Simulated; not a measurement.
# K4O6Sn2, r2SCAN: a self-consistent calculation at fixed positions

Program: an electronic-structure code (development build), plane waves with its own PAW datasets. The cell is a known structure type with other elements put in, then strained and with its atoms displaced. It was generated, and needn't be a real material.

## Input

Lengths are in Å, energies in eV and positions fractional. Keys for the starting density, mixing and convergence are left out.

```yaml
crystal:
  lattice:
    - [3.095364, 5.320192, 0.118581]
    - [-3.08809, 5.315992, 0.127887]
    - [-0.010477, 0.160202, 6.927626]
  atoms:
    - { symbol: K, position: [0.990079, 0.006127, 0.998544] }
    - { symbol: O, position: [0.266504, 0.112808, 0.262722] }
    - { symbol: O, position: [0.627599, 0.258187, 0.251855] }
    - { symbol: O, position: [0.103706, 0.636551, 0.261099] }
    - { symbol: O, position: [0.737033, 0.889895, 0.743591] }
    - { symbol: O, position: [0.383677, 0.722068, 0.721697] }
    - { symbol: O, position: [0.889691, 0.380826, 0.74145] }
    - { symbol: K, position: [0.335727, 0.323583, 0.622044] }
    - { symbol: K, position: [0.677615, 0.652152, 0.375231] }
    - { symbol: Sn, position: [0.332677, 0.335123, 0.149892] }
    - { symbol: Sn, position: [0.660185, 0.676648, 0.8613] }
    - { symbol: K, position: [0.009381, 0.000581, 0.496906] }
kpoints:
  mp_grid: { grid: [4, 4, 3], shift: [0.5, 0.0, 0.5] }
magnetization:
  spin_polarized: false
scf:
  occupations: { method: fermi_dirac }
  lower_state_search: "off"
hamiltonian:
  pseudopotentials: { kind: paw }
  xc: r2scan
basis:
  ecutwfc: 500
```

## Result

- Free energy: -21656.8889 eV per cell, -1804.7407 eV per atom (its zero depends on the PAW datasets)
- Energy extrapolated to zero smearing: -21656.8837 eV per cell
- Valence electrons: 100
- k-points at the start of the run: 24
- Spin: not polarised

Electrons near each atom are the smooth valence density's integral over a sphere (radii in Å: K 1.40, O 0.95, Sn 1.40). The spheres may overlap, only waves up to 11 Å⁻¹ are summed, and the values aren't ionic charges.

| Atom | Electrons |
|---|---|
| K 1 | 7.90 |
| O 2 | 5.77 |
| O 3 | 5.73 |
| O 4 | 5.69 |
| O 5 | 5.76 |
| O 6 | 5.66 |
| O 7 | 5.68 |
| K 8 | 7.86 |
| K 9 | 7.85 |
| Sn 10 | 13.57 |
| Sn 11 | 13.35 |
| K 12 | 7.90 |

Long-wave Fourier components of the smooth valence density, as its integral over the cell times exp(-iG·r), in electrons:

| h k l | d, Å | Re | Im |
|---|---|---|---|
| 0 0 1 | 6.922 | 1.26 | -0.76 |
| 1 0 0 | 5.348 | -4.22 | 0.54 |
| 0 1 0 | 5.341 | -4.02 | -0.19 |
| 1 1 0 | 5.314 | -4.53 | 0.06 |
| 1 1 1 | 4.312 | 14.2 | 0.50 |
| 0 1 1 | 4.283 | -17.1 | 0.36 |
| 1 0 1 | 4.275 | -17.4 | 1.22 |
| 1 0 -1 | 4.190 | 14.0 | 2.51 |
| 0 1 -1 | 4.177 | 14.9 | -0.18 |
| 1 1 -1 | 4.124 | -17.5 | 1.21 |
| 0 0 2 | 3.461 | -22.4 | -0.45 |
| 1 -1 0 | 3.092 | 27.6 | -0.18 |
| 2 1 0 | 3.076 | 26.9 | 0.08 |
| 1 2 0 | 3.072 | 26.7 | 1.09 |

This state isn't known to be the ground state.
